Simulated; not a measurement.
# O2TeCe2, r2SCAN with spin-orbit coupling: a self-consistent calculation at fixed positions

Program: an electronic-structure code (development build), plane waves with its own PAW datasets. The cell is a known structure type with other elements put in, at an estimated volume. It was generated, and needn't be a real material.

## Input

Lengths are in Å, energies in eV and positions fractional. Keys for the starting density, mixing and convergence are left out.

```yaml
crystal:
  lattice:
    - [0.0, 3.966491, 0.0]
    - [3.966491, 0.0, 0.0]
    - [1.983245, 1.983245, -6.273102]
  atoms:
    - { symbol: O, position: [0.25, 0.75, 0.5] }
    - { symbol: O, position: [0.75, 0.25, 0.5] }
    - { symbol: Te, position: [0.0, 0.0, 0.0] }
    - { symbol: Ce, position: [0.33933, 0.33933, 0.32134] }
    - { symbol: Ce, position: [0.66067, 0.66067, 0.67866] }
kpoints:
  mp_grid: { grid: [5, 5, 3], shift: [0.5, 0.5, 0.5] }
magnetization:
  noncollinear: true
  spin_orbit: true
scf:
  occupations: { method: fermi_dirac }
hamiltonian:
  pseudopotentials: { kind: paw_fr }
  xc: r2scan
basis:
  ecutwfc: 500
```

## Result

- Free energy: -21280.6666 eV per cell, -4256.1333 eV per atom (its zero depends on the PAW datasets)
- Energy extrapolated to zero smearing: -21280.4450 eV per cell
- Valence electrons: 52
- k-points at the start of the run: 24
- Spin: spinor wavefunctions, with every site's spin moment under 0.01 μB

Electrons near each atom are the smooth valence density's integral over a sphere (radii in Å: O 0.95, Te 1.40, Ce 1.40). The spheres may overlap, only waves up to 11 Å⁻¹ are summed, and the values aren't ionic charges.

| Atom | Electrons |
|---|---|
| O 1 | 5.81 |
| O 2 | 5.81 |
| Te 3 | 14.26 |
| Ce 4 | 9.48 |
| Ce 5 | 9.48 |

Long-wave Fourier components of the smooth valence density, as its integral over the cell times exp(-iG·r), in electrons:

| h k l | d, Å | Re | Im |
|---|---|---|---|
| 0 0 1 | 6.273 | -5.42 | 0.00 |
| 0 1 0 | 3.782 | 4.55 | 0.00 |
| 1 0 0 | 3.782 | 4.55 | 0.00 |
| 0 1 1 | 3.782 | 4.55 | 0.00 |
| 1 0 1 | 3.782 | 4.55 | 0.00 |
| 0 0 2 | 3.137 | 13.0 | 0.00 |
| 0 1 2 | 2.878 | 17.6 | 0.00 |
| 0 1 -1 | 2.878 | 17.6 | 0.00 |
| 1 0 2 | 2.878 | 17.6 | 0.00 |
| 1 0 -1 | 2.878 | 17.6 | 0.00 |
| 1 -1 0 | 2.805 | 8.29 | 0.00 |
| 1 1 1 | 2.805 | 8.29 | 0.00 |
| 1 1 0 | 2.561 | 13.2 | 0.00 |
| 1 1 2 | 2.561 | 13.2 | 0.00 |

This state isn't known to be the ground state. An open f shell has many self-consistent states, and a run often ends in a higher one.
